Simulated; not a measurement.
# Rh3Ta, a composed functional +U: a self-consistent calculation at fixed positions

Program: an electronic-structure code (development build), plane waves with its own PAW datasets. The cell is a slab in vacuum. It was generated, and needn't be a real material.

## Input

Lengths are in Å, energies in eV and positions fractional. Keys for the starting density, mixing and convergence are left out.

```yaml
crystal:
  lattice:
    - [5.538511, 0.0, 0.0]
    - [-0.042992, 3.978808, 0.0]
    - [0.0, 0.0, 18.55990311]
  atoms:
    - { symbol: Rh, position: [0.833445, 0.462796, 0.4663271] }
    - { symbol: Rh, position: [0.073823, 0.063548, 0.54038529] }
    - { symbol: Rh, position: [0.404046, 0.489587, 0.45797653] }
    - { symbol: Ta, position: [0.604877, 0.032147, 0.54202347] }
kpoints:
  mp_grid: { grid: [3, 5, 1], shift: [0.0, 0.0, 0.0] }
magnetization:
  spin_polarized: false
scf:
  occupations: { method: fermi_dirac }
  lower_state_search: "off"
hamiltonian:
  pseudopotentials: { kind: paw }
  xc:
    exchange: { pbe: { weight: 1.0, kappa: 1.137, mu: 0.1711 } }
    correlation: pbe
  hubbard:
    projectors: all-electron-ortho-atomic
    sites: [{ species: Rh, l: d, u_eff: 1.48 }]
efield:
  axis: 3
  dipole_correction: true
  amplitude: 0.248
basis:
  ecutwfc: 420
```

## Result

- Free energy: -28966.7347 eV per cell, -7241.6837 eV per atom (its zero depends on the PAW datasets)
- Energy extrapolated to zero smearing: -28966.6383 eV per cell
- Valence electrons: 64
- k-points at the start of the run: 8
- Spin: not polarised

Electrons near each atom are the smooth valence density's integral over a sphere (radii in Å: Rh 1.40, Ta 1.40). The spheres may overlap, only waves up to 11 Å⁻¹ are summed, and the values aren't ionic charges.

| Atom | Electrons |
|---|---|
| Rh 1 | 16.24 |
| Rh 2 | 16.07 |
| Rh 3 | 16.12 |
| Ta 4 | 10.91 |

Eigenvalues of the Hubbard occupation matrices (for one spin):

- Rh 1 4d: 0.77 0.77 0.84 0.87 0.89
- Rh 2 4d: 0.77 0.80 0.84 0.85 0.94
- Rh 3 4d: 0.78 0.82 0.84 0.86 0.88

Long-wave Fourier components of the smooth valence density, as its integral over the cell times exp(-iG·r), in electrons:

| h k l | d, Å | Re | Im |
|---|---|---|---|
| 0 0 1 | 18.560 | -61.1 | -0.43 |
| 0 0 2 | 9.280 | 53.1 | 0.99 |
| 0 0 3 | 6.187 | -41.5 | -1.68 |
| 1 0 0 | 5.538 | 0.43 | 4.07 |
| 1 0 1 | 5.307 | 0.04 | -1.10 |
| 1 0 -1 | 5.307 | -1.12 | -6.89 |
| 1 0 2 | 4.756 | -0.33 | -1.61 |
| 1 0 -2 | 4.756 | 2.01 | 9.19 |
| 0 0 4 | 4.640 | 28.3 | 2.44 |
| 1 0 3 | 4.126 | 0.55 | 3.72 |
| 1 0 -3 | 4.126 | -3.00 | -10.7 |
| 0 1 0 | 3.979 | -5.28 | -10.6 |
| 0 1 1 | 3.890 | 6.04 | 21.0 |
| 0 1 -1 | 3.890 | 4.36 | -0.64 |

This state isn't known to be the ground state.
